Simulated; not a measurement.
# Ag6Se4Rb2, a composed functional: a self-consistent calculation at fixed positions

Program: an electronic-structure code (development build), plane waves with its own PAW datasets. The cell is a known structure type with other elements put in, at an estimated volume, with no exact symmetry. It was generated, and needn't be a real material.

## Input

Lengths are in Å, energies in eV and positions fractional. Keys for the starting density, mixing and convergence are left out.

```yaml
crystal:
  lattice:
    - [0.04795675, 4.52428955, -0.00230327]
    - [8.31834231, -2.17153089, -0.06173918]
    - [3.65768293, 0.04329497, -7.94980065]
  atoms:
    - { symbol: Ag, position: [0.069321, 0.102142, 0.608009] }
    - { symbol: Ag, position: [0.955792, 0.889164, 0.395546] }
    - { symbol: Se, position: [0.517169, 0.057196, 0.777092] }
    - { symbol: Se, position: [0.481673, 0.945998, 0.22845] }
    - { symbol: Ag, position: [0.594074, 0.181265, 0.362478] }
    - { symbol: Ag, position: [0.393753, 0.81932, 0.631143] }
    - { symbol: Ag, position: [0.68895, 0.384821, 0.557276] }
    - { symbol: Ag, position: [0.285295, 0.614226, 0.433912] }
    - { symbol: Se, position: [0.180802, 0.394358, 0.304857] }
    - { symbol: Se, position: [0.80186, 0.597691, 0.702496] }
    - { symbol: Rb, position: [0.165213, 0.275885, 0.9625] }
    - { symbol: Rb, position: [0.871709, 0.734099, 0.04865] }
kpoints:
  mp_grid: { grid: [4, 3, 3], shift: [0.0, 0.5, 0.0] }
magnetization:
  spin_polarized: false
scf:
  occupations: { method: cold, width: 0.2669 }
  lower_state_search: "off"
hamiltonian:
  pseudopotentials: { kind: paw }
  xc: { exchange: pbe, correlation: lda }
basis:
  ecutwfc: 420
```

## Result

- Free energy: -74516.1718 eV per cell, -6209.6810 eV per atom (its zero depends on the PAW datasets)
- Energy extrapolated to zero smearing: -74516.1718 eV per cell
- Valence electrons: 196
- k-points at the start of the run: 19
- Spin: not polarised

Electrons near each atom are the smooth valence density's integral over a sphere (radii in Å: Ag 1.40, Se 1.40, Rb 1.40). The spheres may overlap, only waves up to 11 Å⁻¹ are summed, and the values aren't ionic charges.

| Atom | Electrons |
|---|---|
| Ag 1 | 18.09 |
| Ag 2 | 18.10 |
| Se 3 | 15.10 |
| Se 4 | 15.12 |
| Ag 5 | 18.04 |
| Ag 6 | 18.01 |
| Ag 7 | 18.12 |
| Ag 8 | 18.13 |
| Se 9 | 15.07 |
| Se 10 | 15.04 |
| Rb 11 | 7.47 |
| Rb 12 | 7.47 |

Long-wave Fourier components of the smooth valence density, as its integral over the cell times exp(-iG·r), in electrons:

| h k l | d, Å | Re | Im |
|---|---|---|---|
| 0 0 1 | 7.922 | -74.4 | -1.43 |
| 0 1 0 | 7.551 | 18.1 | -0.17 |
| 0 1 1 | 7.204 | -1.45 | -0.28 |
| 0 1 -1 | 4.580 | 7.12 | -0.84 |
| 1 0 0 | 4.356 | -14.6 | -4.39 |
| 0 1 2 | 4.349 | -7.21 | -0.96 |
| 1 -1 0 | 4.311 | -20.7 | -6.04 |
| 0 2 1 | 4.164 | 22.7 | 0.96 |
| 1 0 1 | 4.033 | -12.3 | 0.76 |
| 1 -1 -1 | 3.994 | -13.0 | 0.08 |
| 0 0 2 | 3.961 | -10.5 | 2.00 |
| 0 2 0 | 3.776 | 7.73 | 1.08 |
| 1 0 -1 | 3.633 | 15.2 | 3.97 |
| 1 -1 1 | 3.608 | 27.5 | 5.17 |

This state isn't known to be the ground state.
